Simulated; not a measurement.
# NaReO2, PBE0: a self-consistent calculation at fixed positions

Program: an electronic-structure code (development build), plane waves with its own PAW datasets. The cell is a known structure type with other elements put in, at an estimated volume. It was generated, and needn't be a real material.

## Input

Lengths are in Å, energies in eV and positions fractional. Keys for the starting density, mixing and convergence are left out.

```yaml
crystal:
  lattice:
    - [1.458624, 2.526411, 0.0]
    - [-1.458624, 2.526411, 0.0]
    - [0.0, -1.684274, 5.384226]
  atoms:
    - { symbol: Na, position: [0.0, 0.0, 0.0] }
    - { symbol: Re, position: [0.5, 0.5, 0.5], spin: 2.0 }
    - { symbol: O, position: [0.228, 0.228, 0.684] }
    - { symbol: O, position: [0.772, 0.772, 0.316] }
kpoints:
  mp_grid: { grid: [7, 7, 4], shift: [0, 0, 0] }
magnetization:
  spin_polarized: true
scf:
  occupations: { method: fermi_dirac }
hamiltonian:
  pseudopotentials: { kind: paw }
  xc: pbe0
basis:
  ecutwfc: 420
```

## Result

- Free energy: -13485.4915 eV per cell, -3371.3729 eV per atom (its zero depends on the PAW datasets)
- Energy extrapolated to zero smearing: -13485.4896 eV per cell
- Valence electrons: 36
- k-points at the start of the run: 60
- Spin: collinear
- Total spin moment of the cell: about 2.0 μB

Electrons near each atom are the smooth valence density's integral over a sphere (radii in Å: Na 1.40, Re 1.40, O 0.95). The spheres may overlap, only waves up to 11 Å⁻¹ are summed, and the values aren't ionic charges. The spin moments are the program's own, from other spheres that don't overlap.

| Atom | Electrons | Spin moment, μB |
|---|---|---|
| Na 1 | 8.50 | 0.00 |
| Re 2 | 15.01 | 1.00 |
| O 3 | 6.00 | 0.14 |
| O 4 | 6.00 | 0.14 |

Long-wave Fourier components of the smooth valence density, as its integral over the cell times exp(-iG·r), in electrons:

| h k l | d, Å | Re | Im |
|---|---|---|---|
| 0 0 1 | 5.384 | -8.68 | 0.00 |
| 0 0 2 | 2.692 | 7.82 | 0.00 |
| 0 1 0 | 2.496 | 0.50 | 0.00 |
| 1 0 0 | 2.496 | 0.50 | 0.00 |
| 1 1 -1 | 2.496 | 0.50 | 0.00 |
| 0 1 -1 | 2.411 | 5.06 | 0.00 |
| 1 0 -1 | 2.411 | 5.06 | 0.00 |
| 1 1 0 | 2.411 | 5.05 | 0.00 |
| 0 1 1 | 2.142 | 16.6 | 0.00 |
| 1 0 1 | 2.142 | 16.6 | 0.00 |
| 1 1 -2 | 2.142 | 16.6 | 0.00 |
| 0 1 -2 | 1.990 | 4.54 | 0.00 |
| 1 0 -2 | 1.990 | 4.54 | 0.00 |
| 1 1 1 | 1.990 | 4.54 | 0.00 |

This state isn't known to be the ground state.
